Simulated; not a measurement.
# O4PrClBi2, a composed functional: a self-consistent calculation at fixed positions

Program: an electronic-structure code (development build), plane waves with its own PAW datasets. The cell is strained, with displaced atoms. It was generated, and needn't be a real material.

## Input

Lengths are in Å, energies in eV and positions fractional. Keys for the starting density, mixing and convergence are left out.

```yaml
crystal:
  lattice:
    - [3.927893, 0.000771, 0.006123]
    - [0.000771, 3.955042, 0.033703]
    - [0.014066, 0.077427, 8.822131]
  atoms:
    - { symbol: O, position: [0.51165, 0.979519, 0.836935] }
    - { symbol: O, position: [0.976106, 0.515515, 0.843192] }
    - { symbol: O, position: [0.49653, 0.011133, 0.170723] }
    - { symbol: O, position: [0.995585, 0.497154, 0.16869] }
    - { symbol: Pr, position: [0.006108, 0.998224, 0.999] }
    - { symbol: Cl, position: [0.999612, 0.006871, 0.499028] }
    - { symbol: Bi, position: [0.484349, 0.486872, 0.708051] }
    - { symbol: Bi, position: [0.501628, 0.509042, 0.275649] }
kpoints:
  mp_grid: { grid: [5, 5, 2], shift: [0.0, 0.5, 0.5] }
magnetization:
  spin_polarized: false
scf:
  occupations: { method: fermi_dirac }
  lower_state_search: "off"
hamiltonian:
  pseudopotentials: { kind: paw }
  xc: { exchange: rpw86, correlation: pbe }
basis:
  ecutwfc: 420
```

## Result

- Free energy: -35350.4051 eV per cell, -4418.8006 eV per atom (its zero depends on the PAW datasets)
- Energy extrapolated to zero smearing: -35350.1712 eV per cell
- Valence electrons: 74
- k-points at the start of the run: 25
- Spin: not polarised

Electrons near each atom are the smooth valence density's integral over a sphere (radii in Å: O 0.95, Pr 1.40, Cl 1.28, Bi 1.40). The spheres may overlap, only waves up to 11 Å⁻¹ are summed, and the values aren't ionic charges.

| Atom | Electrons |
|---|---|
| O 1 | 5.68 |
| O 2 | 5.68 |
| O 3 | 5.73 |
| O 4 | 5.73 |
| Pr 5 | 10.42 |
| Cl 6 | 6.19 |
| Bi 7 | 12.63 |
| Bi 8 | 12.82 |

Long-wave Fourier components of the smooth valence density, as the integral over the cell of the density times exp(-iG·r), in electrons:

| h k l | d, Å | Re | Im |
|---|---|---|---|
| 0 0 1 | 8.821 | 11.2 | -0.64 |
| 0 0 2 | 4.411 | -15.9 | -1.13 |
| 0 1 0 | 3.955 | -7.22 | 0.34 |
| 1 0 0 | 3.928 | -7.23 | 0.03 |
| 0 1 1 | 3.632 | 6.34 | 1.10 |
| 1 0 1 | 3.592 | 6.85 | 0.73 |
| 0 1 -1 | 3.586 | 6.46 | 0.45 |
| 1 0 -1 | 3.584 | 6.73 | 0.41 |
| 0 1 2 | 2.970 | 20.9 | 1.22 |
| 0 0 3 | 2.940 | -6.76 | 3.09 |
| 1 0 2 | 2.938 | 21.8 | 1.48 |
| 1 0 -2 | 2.929 | 24.3 | -1.56 |
| 0 1 -2 | 2.919 | 23.8 | -1.56 |
| 1 1 0 | 2.787 | 5.26 | 0.10 |

This state isn't known to be the ground state. Spin polarisation was switched off, and a magnetic state may lie much lower.
